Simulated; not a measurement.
# Ni10Eu2, PBE: a self-consistent calculation at fixed positions

Program: an electronic-structure code (development build), plane waves with its own PAW datasets. The cell matches entry 1525166 of the Crystallography Open Database, at 1.042 times its volume per atom.

## Input

Lengths are in Å, energies in eV and positions fractional. Keys for the starting density, mixing and convergence are left out.

```yaml
crystal:
  lattice:
    - [2.49354743, 4.31894578, 0.0]
    - [-2.49354743, 4.31894578, 3.9846077]
    - [4.98709485, 0.0, 3.9846077]
  atoms:
    - { symbol: Ni, position: [0.0, 0.6667, 0.3333] }
    - { symbol: Ni, position: [0.5, 0.1667, 0.8333] }
    - { symbol: Ni, position: [0.49995, 0.83335, 0.16665] }
    - { symbol: Ni, position: [0.99995, 0.33335, 0.66665] }
    - { symbol: Eu, position: [0.0, 0.0, 0.0] }
    - { symbol: Eu, position: [0.5, 0.5, 0.5] }
    - { symbol: Ni, position: [0.0, 0.0, 0.5] }
    - { symbol: Ni, position: [0.5, 0.5, 0.0] }
    - { symbol: Ni, position: [0.25, 0.25, 0.25] }
    - { symbol: Ni, position: [0.75, 0.75, 0.75] }
    - { symbol: Ni, position: [0.0, 0.5, 0.0] }
    - { symbol: Ni, position: [0.5, 0.0, 0.5] }
kpoints:
  mp_grid: { grid: [4, 3, 3], shift: [0.0, 0.0, 0.0] }
magnetization:
  spin_polarized: true
scf:
  occupations: { method: fermi_dirac }
hamiltonian:
  pseudopotentials: { kind: paw }
  xc: pbe
basis:
  ecutwfc: 420
```

## Result

- Free energy: -75932.5573 eV per cell, -6327.7131 eV per atom (its zero depends on the PAW datasets)
- Energy extrapolated to zero smearing: -75932.2033 eV per cell
- Valence electrons: 214
- k-points at the start of the run: 19
- Spin: collinear

Electrons near each atom are the smooth valence density's integral over a sphere (radii in Å: Ni 1.38, Eu 1.40). The spheres may overlap, only waves up to 11 Å⁻¹ are summed, and the values aren't ionic charges. The spin moments are the program's own, from other spheres that don't overlap.

| Atom | Electrons | Spin moment, μB |
|---|---|---|
| Ni 1 | 17.78 | -0.45 |
| Ni 2 | 17.78 | -0.45 |
| Ni 3 | 17.78 | -0.45 |
| Ni 4 | 17.78 | -0.45 |
| Eu 5 | 14.89 | 6.50 |
| Eu 6 | 14.89 | 6.50 |
| Ni 7 | 17.80 | -0.48 |
| Ni 8 | 17.80 | -0.48 |
| Ni 9 | 17.80 | -0.48 |
| Ni 10 | 17.80 | -0.48 |
| Ni 11 | 17.80 | -0.48 |
| Ni 12 | 17.80 | -0.48 |

Long-wave Fourier components of the smooth valence density, as its integral over the cell times exp(-iG·r), in electrons:

| h k l | d, Å | Re | Im |
|---|---|---|---|
| 1 0 1 | 4.319 | -37.3 | -0.01 |
| 0 1 -1 | 4.319 | -37.3 | 0.01 |
| 1 1 0 | 4.319 | -37.3 | 0.00 |
| 0 1 1 | 3.985 | -6.41 | 0.00 |
| 1 1 2 | 2.929 | 18.9 | -0.01 |
| 1 -1 0 | 2.929 | 18.9 | -0.01 |
| 0 0 2 | 2.929 | 18.9 | -0.01 |
| 0 2 0 | 2.929 | 18.9 | 0.01 |
| 1 2 1 | 2.929 | 18.9 | 0.00 |
| 1 0 -1 | 2.929 | 18.9 | 0.00 |
| 1 -1 2 | 2.494 | 40.4 | 0.03 |
| 2 1 1 | 2.494 | 40.4 | 0.02 |
| 1 2 -1 | 2.494 | 40.4 | -0.02 |
| 2 0 2 | 2.159 | 57.6 | -0.01 |

This state isn't known to be the ground state.
